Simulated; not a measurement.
# AuCd2Ag, r2SCAN: a self-consistent calculation at fixed positions

Program: an electronic-structure code (development build), plane waves with its own PAW datasets. The cell is a known structure type with other elements put in, at an estimated volume. It was generated, and needn't be a real material.

## Input

Lengths are in Å, energies in eV and positions fractional. Keys for the starting density, mixing and convergence are left out.

```yaml
crystal:
  lattice:
    - [0.0, 3.474381, 3.474381]
    - [3.474381, 0.0, 3.474381]
    - [3.474381, 3.474381, 0.0]
  atoms:
    - { symbol: Au, position: [0.0, 0.0, 0.0] }
    - { symbol: Cd, position: [0.25, 0.25, 0.25] }
    - { symbol: Cd, position: [0.75, 0.75, 0.75] }
    - { symbol: Ag, position: [0.5, 0.5, 0.5] }
kpoints:
  mp_grid: { grid: [5, 5, 5], shift: [0.0, 0.0, 0.0] }
magnetization:
  spin_polarized: false
scf:
  occupations: { method: fermi_dirac }
  lower_state_search: "off"
hamiltonian:
  pseudopotentials: { kind: paw }
  xc: r2scan
basis:
  ecutwfc: 500
```

## Result

- Free energy: -37304.2430 eV per cell, -9326.0608 eV per atom (its zero depends on the PAW datasets)
- Energy extrapolated to zero smearing: -37304.2255 eV per cell
- Valence electrons: 78
- k-points at the start of the run: 10
- Spin: not polarised

Electrons near each atom are the smooth valence density's integral over a sphere (radii in Å: Au 1.40, Cd 1.40, Ag 1.40). The spheres may overlap, only waves up to 11 Å⁻¹ are summed, and the values aren't ionic charges.

| Atom | Electrons |
|---|---|
| Au 1 | 17.77 |
| Cd 2 | 18.65 |
| Cd 3 | 18.65 |
| Ag 4 | 17.97 |

Long-wave Fourier components of the smooth valence density, as the integral over the cell of the density times exp(-iG·r), in electrons:

| h k l | d, Å | Re | Im |
|---|---|---|---|
| 0 0 1 | 4.012 | -0.55 | 0.00 |
| 0 1 0 | 4.012 | -0.55 | 0.00 |
| 1 0 0 | 4.012 | -0.55 | 0.00 |
| 1 1 1 | 4.012 | -0.55 | 0.00 |
| 0 1 1 | 3.474 | -2.31 | 0.00 |
| 1 0 1 | 3.474 | -2.31 | 0.00 |
| 1 1 0 | 3.474 | -2.31 | 0.00 |
| 0 1 -1 | 2.457 | 43.1 | 0.00 |
| 1 0 -1 | 2.457 | 43.1 | 0.00 |
| 1 1 2 | 2.457 | 43.1 | 0.00 |
| 1 2 1 | 2.457 | 43.1 | 0.00 |
| 1 -1 0 | 2.457 | 43.1 | 0.00 |
| 2 1 1 | 2.457 | 43.1 | 0.00 |
| 0 1 2 | 2.095 | -1.33 | 0.00 |

This state isn't known to be the ground state.
